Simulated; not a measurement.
# Pd2SnLu, HSE06: a self-consistent calculation at fixed positions

Program: an electronic-structure code (development build), plane waves with its own PAW datasets. The cell is a known structure type with other elements put in, at an estimated volume. It was generated, and needn't be a real material.

## Input

Lengths are in Å, energies in eV and positions fractional. Keys for the starting density, mixing and convergence are left out.

```yaml
crystal:
  lattice:
    - [0.0, 3.358527, 3.358527]
    - [3.358527, 0.0, 3.358527]
    - [3.358527, 3.358527, 0.0]
  atoms:
    - { symbol: Pd, position: [0.25, 0.25, 0.25], spin: 1.0 }
    - { symbol: Pd, position: [0.75, 0.75, 0.75], spin: 1.0 }
    - { symbol: Sn, position: [0.0, 0.0, 0.0] }
    - { symbol: Lu, position: [0.5, 0.5, 0.5] }
kpoints:
  mp_grid: { grid: [3, 3, 3], shift: [0, 0, 0] }
magnetization:
  spin_polarized: true
scf:
  occupations: { method: fermi_dirac, width: 0.0429 }
hamiltonian:
  pseudopotentials: { kind: paw }
  xc: hse06
basis:
  ecutwfc: 420
```

## Result

The hybrid ran on the mesh above. Its free energy and density were then corrected to a 5×5×5 mesh, by adding the change that a PBE run showed between the two meshes.

- Free energy: -34715.1797 eV per cell, -8678.7949 eV per atom (its zero depends on the PAW datasets)
- Valence electrons: 75
- k-points at the start of the run: 4
- Spin: collinear
- Total spin moment of the cell: about 0.4 μB

Electrons near each atom are the smooth valence density's integral over a sphere (radii in Å: Pd 1.40, Sn 1.40, Lu 1.40). The spheres may overlap, only waves up to 11 Å⁻¹ are summed, and the values aren't ionic charges. The spin moments are the program's own, from other spheres that don't overlap.

| Atom | Electrons | Spin moment, μB |
|---|---|---|
| Pd 1 | 17.38 | 0.07 |
| Pd 2 | 17.38 | 0.07 |
| Sn 3 | 12.30 | 0.05 |
| Lu 4 | 22.85 | 0.07 |

Long-wave Fourier components of the smooth valence density, as its integral over the cell times exp(-iG·r), in electrons:

| h k l | d, Å | Re | Im |
|---|---|---|---|
| 0 0 1 | 3.878 | -9.61 | 0.00 |
| 0 1 0 | 3.878 | -9.61 | 0.00 |
| 1 0 0 | 3.878 | -9.61 | 0.00 |
| 1 1 1 | 3.878 | -9.61 | 0.00 |
| 0 1 1 | 3.358 | 1.75 | 0.00 |
| 1 0 1 | 3.358 | 1.75 | 0.00 |
| 1 1 0 | 3.358 | 1.75 | 0.00 |
| 0 1 -1 | 2.375 | 39.7 | 0.00 |
| 1 0 -1 | 2.375 | 39.7 | 0.00 |
| 1 1 2 | 2.375 | 39.7 | 0.00 |
| 1 2 1 | 2.375 | 39.7 | 0.00 |
| 1 -1 0 | 2.375 | 39.7 | 0.00 |
| 2 1 1 | 2.375 | 39.7 | 0.00 |
| 0 1 2 | 2.025 | -7.43 | 0.00 |

This state isn't known to be the ground state.
